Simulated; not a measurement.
# Bi2MnFeO6, PBEsol: a self-consistent calculation at fixed positions

Program: an electronic-structure code (development build), plane waves with its own PAW datasets. The cell is a crystal's, with a point defect. It was generated, and needn't be a real material.

## Input

Lengths are in Å, energies in eV and positions fractional. Keys for the starting density, mixing and convergence are left out.

```yaml
crystal:
  lattice:
    - [5.618147, -0.040088, 0.022138]
    - [-2.843791, 4.960438, 0.020482]
    - [0.04149, -3.263402, 4.679091]
  atoms:
    - { symbol: Bi, position: [0.963557, 0.961255, 0.980203], spin: 0.0 }
    - { symbol: Bi, position: [0.503663, 0.016523, 0.500766], spin: 0.0 }
    - { symbol: Mn, position: [0.209198, 0.436526, 0.688898], spin: 4.5 }
    - { symbol: Fe, position: [0.718445, 0.41193, 0.172846], spin: 4.0 }
    - { symbol: O, position: [0.328778, 0.883958, 0.839442], spin: 0.0 }
    - { symbol: O, position: [0.949448, 0.351764, 0.869586], spin: 0.0 }
    - { symbol: O, position: [0.534519, 0.496851, 0.879879], spin: 0.0 }
    - { symbol: O, position: [0.421551, 0.45567, 0.335246], spin: 0.0 }
    - { symbol: O, position: [0.058184, 0.943849, 0.384434], spin: 0.0 }
    - { symbol: O, position: [0.867457, 0.332369, 0.363199], spin: 0.0 }
kpoints:
  mp_grid: { grid: [4, 5, 4], shift: [0.0, 0.5, 0.0] }
magnetization:
  spin_polarized: true
scf:
  occupations: { method: fermi_dirac }
hamiltonian:
  pseudopotentials: { kind: paw }
  xc: pbesol
total_charge: 1
basis:
  ecutwfc: 420
```

## Result

- Free energy: -36174.4790 eV per cell, -3617.4479 eV per atom (its zero depends on the PAW datasets)
- Energy extrapolated to zero smearing: -36174.4444 eV per cell
- Valence electrons: 96
- k-points at the start of the run: 42
- Spin: collinear
- Total spin moment of the cell: about 1.8 μB

Electrons near each atom are the smooth valence density's integral over a sphere (radii in Å: Bi 1.40, Mn 1.40, Fe 1.40, O 0.95). The spheres may overlap, only waves up to 11 Å⁻¹ are summed, and the values aren't ionic charges. The spin moments are the program's own, from other spheres that don't overlap.

| Atom | Electrons | Spin moment, μB |
|---|---|---|
| Bi 1 | 12.50 | 0.00 |
| Bi 2 | 12.50 | 0.00 |
| Mn 3 | 14.99 | -2.24 |
| Fe 4 | 15.90 | 3.21 |
| O 5 | 5.55 | 0.07 |
| O 6 | 5.63 | 0.00 |
| O 7 | 5.57 | 0.04 |
| O 8 | 5.51 | 0.20 |
| O 9 | 5.52 | 0.09 |
| O 10 | 5.65 | 0.20 |

Long-wave Fourier components of the smooth valence density, as its integral over the cell times exp(-iG·r), in electrons:

| h k l | d, Å | Re | Im |
|---|---|---|---|
| 0 0 1 | 4.700 | 1.65 | 0.86 |
| 0 1 -1 | 4.643 | 0.76 | 2.15 |
| 1 -1 0 | 4.639 | -2.97 | -2.54 |
| 1 0 0 | 4.608 | 1.38 | 1.45 |
| 0 1 0 | 4.070 | -9.06 | -14.8 |
| 1 -1 1 | 4.032 | -8.52 | -7.96 |
| 1 0 -1 | 3.973 | -10.6 | 9.32 |
| 1 0 1 | 2.870 | 27.8 | 11.7 |
| 1 -1 -1 | 2.863 | 27.6 | -6.54 |
| 1 -2 1 | 2.859 | 24.7 | -6.42 |
| 0 1 -2 | 2.852 | 31.1 | -2.72 |
| 1 1 -1 | 2.824 | 24.6 | 6.42 |
| 2 -1 0 | 2.809 | 22.7 | -0.25 |
| 0 1 1 | 2.463 | -7.45 | 2.84 |

This state isn't known to be the ground state.
